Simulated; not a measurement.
# CaB6Si, r2SCAN: a self-consistent calculation at fixed positions

Program: an electronic-structure code (development build), plane waves with its own PAW datasets. The cell is a crystal's, with a point defect. It was generated, and needn't be a real material.

## Input

Lengths are in Å, energies in eV and positions fractional. Keys for the starting density, mixing and convergence are left out.

```yaml
crystal:
  lattice:
    - [4.514307, 0.085036, 0.093625]
    - [0.085036, 4.444458, -0.005987]
    - [0.093625, -0.005987, 4.557586]
  atoms:
    - { symbol: Ca, position: [0.506537, 0.478666, 0.515209] }
    - { symbol: B, position: [0.012333, 0.99958, 0.296668] }
    - { symbol: B, position: [0.007669, 0.003439, 0.702201] }
    - { symbol: B, position: [0.310772, 0.001239, 0.996636] }
    - { symbol: B, position: [0.684792, 0.014721, 0.002263] }
    - { symbol: B, position: [0.015748, 0.280741, 0.011483] }
    - { symbol: B, position: [0.995309, 0.696295, 0.994733] }
    - { symbol: Si, position: [0.026824, 0.474654, 0.283337] }
kpoints:
  mp_grid: { grid: [4, 4, 4], shift: [0.0, 0.5, 0.5] }
magnetization:
  spin_polarized: false
scf:
  occupations: { method: fermi_dirac }
  lower_state_search: "off"
hamiltonian:
  pseudopotentials: { kind: paw }
  xc: r2scan
basis:
  ecutwfc: 500
```

## Result

- Free energy: -3391.3318 eV per cell, -423.9165 eV per atom (its zero depends on the PAW datasets)
- Energy extrapolated to zero smearing: -3391.2884 eV per cell
- Valence electrons: 32
- k-points at the start of the run: 32
- Spin: not polarised

Electrons near each atom are the smooth valence density's integral over a sphere (radii in Å: Ca 1.40, B 1.15, Si 1.40). The spheres may overlap, only waves up to 11 Å⁻¹ are summed, and the values aren't ionic charges.

| Atom | Electrons |
|---|---|
| Ca 1 | 8.63 |
| B 2 | 3.13 |
| B 3 | 2.92 |
| B 4 | 3.11 |
| B 5 | 2.97 |
| B 6 | 3.80 |
| B 7 | 3.38 |
| Si 8 | 5.11 |

Long-wave Fourier components of the smooth valence density, as its integral over the cell times exp(-iG·r), in electrons:

| h k l | d, Å | Re | Im |
|---|---|---|---|
| 0 0 1 | 4.555 | -0.53 | -1.74 |
| 1 0 0 | 4.509 | 1.84 | -0.55 |
| 0 1 0 | 4.442 | -2.32 | -1.70 |
| 1 0 1 | 3.273 | 6.34 | -2.33 |
| 1 1 0 | 3.226 | 5.31 | 0.35 |
| 0 1 -1 | 3.186 | 7.75 | -0.24 |
| 0 1 1 | 3.174 | 7.16 | 1.43 |
| 1 0 -1 | 3.140 | 6.70 | 1.66 |
| 1 -1 0 | 3.106 | 5.38 | -0.70 |
| 1 1 1 | 2.667 | -7.22 | 0.84 |
| 1 -1 1 | 2.604 | -6.23 | 2.03 |
| 1 1 -1 | 2.600 | -6.76 | -1.73 |
| 1 -1 -1 | 2.530 | -6.87 | -0.24 |
| 0 0 2 | 2.277 | 5.79 | -0.95 |

This state isn't known to be the ground state.
